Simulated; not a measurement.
# Bi2YIO4, r2SCAN: a self-consistent calculation at fixed positions

Program: an electronic-structure code (development build), plane waves with its own PAW datasets. The cell matches entry 1526549 of the Crystallography Open Database, at 0.996 times its volume per atom.

## Input

Lengths are in Å, energies in eV and positions fractional. Keys for the starting density, mixing and convergence are left out.

```yaml
crystal:
  lattice:
    - [3.892584, 0.0, 0.0]
    - [0.0, 3.892584, 0.0]
    - [0.0, 0.0, 9.539462]
  atoms:
    - { symbol: Bi, position: [0.5, 0.5, 0.7414] }
    - { symbol: Bi, position: [0.5, 0.5, 0.2586] }
    - { symbol: "Y", position: [0.0, 0.0, 0.0] }
    - { symbol: I, position: [0.0, 0.0, 0.5] }
    - { symbol: O, position: [0.5, 0.0, 0.858] }
    - { symbol: O, position: [0.0, 0.5, 0.858] }
    - { symbol: O, position: [0.5, 0.0, 0.142] }
    - { symbol: O, position: [0.0, 0.5, 0.142] }
kpoints:
  mp_grid: { grid: [5, 5, 2], shift: [0.5, 0.5, 0.5] }
magnetization:
  spin_polarized: false
scf:
  occupations: { method: fermi_dirac }
  lower_state_search: "off"
hamiltonian:
  pseudopotentials: { kind: paw }
  xc: r2scan
basis:
  ecutwfc: 500
```

## Result

- Free energy: -38490.5340 eV per cell, -4811.3167 eV per atom (its zero depends on the PAW datasets)
- Energy extrapolated to zero smearing: -38490.5340 eV per cell
- Valence electrons: 82
- k-points at the start of the run: 6
- Spin: not polarised

Electrons near each atom are the smooth valence density's integral over a sphere (radii in Å: Bi 1.40, Y 1.40, I 1.40, O 0.95). The spheres may overlap, only waves up to 11 Å⁻¹ are summed, and the values aren't ionic charges.

| Atom | Electrons |
|---|---|
| Bi 1 | 12.70 |
| Bi 2 | 12.70 |
| Y 3 | 8.89 |
| I 4 | 15.15 |
| O 5 | 5.73 |
| O 6 | 5.73 |
| O 7 | 5.73 |
| O 8 | 5.73 |

Long-wave Fourier components of the smooth valence density, as the integral over the cell of the density times exp(-iG·r), in electrons:

| h k l | d, Å | Re | Im |
|---|---|---|---|
| 0 0 1 | 9.540 | 7.19 | 0.00 |
| 0 0 2 | 4.770 | -5.34 | 0.00 |
| 0 1 0 | 3.893 | -0.52 | 0.00 |
| 1 0 0 | 3.893 | -0.52 | 0.00 |
| 0 1 1 | 3.604 | -4.21 | 0.00 |
| 0 1 -1 | 3.604 | -4.21 | 0.00 |
| 1 0 1 | 3.604 | -4.21 | 0.00 |
| 1 0 -1 | 3.604 | -4.21 | 0.00 |
| 0 0 3 | 3.180 | -19.1 | 0.00 |
| 0 1 2 | 3.016 | 31.1 | 0.00 |
| 0 1 -2 | 3.016 | 31.1 | 0.00 |
| 1 0 2 | 3.016 | 31.1 | 0.00 |
| 1 0 -2 | 3.016 | 31.1 | 0.00 |
| 1 1 0 | 2.752 | 11.2 | 0.00 |

This state isn't known to be the ground state.
